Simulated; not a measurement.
# Mg2Ir8Os6, r2SCAN: a self-consistent calculation at fixed positions

Program: an electronic-structure code (development build), plane waves with its own PAW datasets. The cell is a known structure type with other elements put in, at an estimated volume. It was generated, and needn't be a real material.

## Input

Lengths are in Å, energies in eV and positions fractional. Keys for the starting density, mixing and convergence are left out.

```yaml
crystal:
  lattice:
    - [3.225654, 0.0, 0.0]
    - [1.612827, -6.566368, 0.0]
    - [0.0, 0.0, -10.806075]
  atoms:
    - { symbol: Mg, position: [0.5, 0.0, 0.0] }
    - { symbol: Mg, position: [0.5, 0.0, 0.5] }
    - { symbol: Ir, position: [0.156, 0.688, 0.891] }
    - { symbol: Ir, position: [0.844, 0.312, 0.391] }
    - { symbol: Ir, position: [0.844, 0.312, 0.109] }
    - { symbol: Ir, position: [0.156, 0.688, 0.609] }
    - { symbol: Ir, position: [0.377, 0.246, 0.75] }
    - { symbol: Ir, position: [0.623, 0.754, 0.25] }
    - { symbol: Os, position: [0.0149, 0.9702, 0.75] }
    - { symbol: Os, position: [0.9851, 0.0298, 0.25] }
    - { symbol: Ir, position: [0.655, 0.69, 0.75] }
    - { symbol: Ir, position: [0.345, 0.31, 0.25] }
    - { symbol: Os, position: [0.2002, 0.5996, 0.3927] }
    - { symbol: Os, position: [0.7998, 0.4004, 0.8927] }
    - { symbol: Os, position: [0.7998, 0.4004, 0.6073] }
    - { symbol: Os, position: [0.2002, 0.5996, 0.1073] }
kpoints:
  mp_grid: { grid: [6, 3, 2], shift: [0.5, 0.0, 0.0] }
magnetization:
  spin_polarized: false
scf:
  occupations: { method: gaussian, width: 0.0104 }
  lower_state_search: "off"
hamiltonian:
  pseudopotentials: { kind: paw }
  xc: r2scan
basis:
  ecutwfc: 500
```

## Result

- Free energy: -167804.6941 eV per cell, -10487.7934 eV per atom (its zero depends on the PAW datasets)
- Energy extrapolated to zero smearing: -167804.6935 eV per cell
- Valence electrons: 252
- k-points at the start of the run: 18
- Spin: not polarised

Electrons near each atom are the smooth valence density's integral over a sphere (radii in Å: Mg 1.40, Ir 1.40, Os 1.40). The spheres may overlap, only waves up to 11 Å⁻¹ are summed, and the values aren't ionic charges.

| Atom | Electrons |
|---|---|
| Mg 1 | 8.96 |
| Mg 2 | 8.96 |
| Ir 3 | 17.29 |
| Ir 4 | 17.29 |
| Ir 5 | 17.29 |
| Ir 6 | 17.29 |
| Ir 7 | 16.80 |
| Ir 8 | 16.80 |
| Os 9 | 15.68 |
| Os 10 | 15.68 |
| Ir 11 | 18.04 |
| Ir 12 | 18.04 |
| Os 13 | 15.51 |
| Os 14 | 15.51 |
| Os 15 | 15.51 |
| Os 16 | 15.51 |

Long-wave Fourier components of the smooth valence density, as its integral over the cell times exp(-iG·r), in electrons:

| h k l | d, Å | Re | Im |
|---|---|---|---|
| 0 1 0 | 6.566 | -33.0 | 0.00 |
| 0 1 1 | 5.612 | -17.0 | 0.00 |
| 0 1 -1 | 5.612 | 17.0 | 0.00 |
| 0 0 2 | 5.403 | -43.0 | 0.00 |
| 0 1 2 | 4.172 | -10.7 | 0.00 |
| 0 1 -2 | 4.172 | -10.7 | 0.00 |
| 0 2 0 | 3.283 | -22.4 | 0.00 |
| 0 1 3 | 3.158 | -12.0 | 0.00 |
| 0 1 -3 | 3.158 | 12.0 | 0.00 |
| 0 2 1 | 3.141 | 4.13 | 0.00 |
| 0 2 -1 | 3.141 | -4.13 | 0.00 |
| 1 0 0 | 3.132 | 12.9 | 0.00 |
| 1 1 0 | 3.132 | 12.9 | 0.00 |
| 1 0 1 | 3.009 | -1.51 | 0.00 |

This state isn't known to be the ground state.
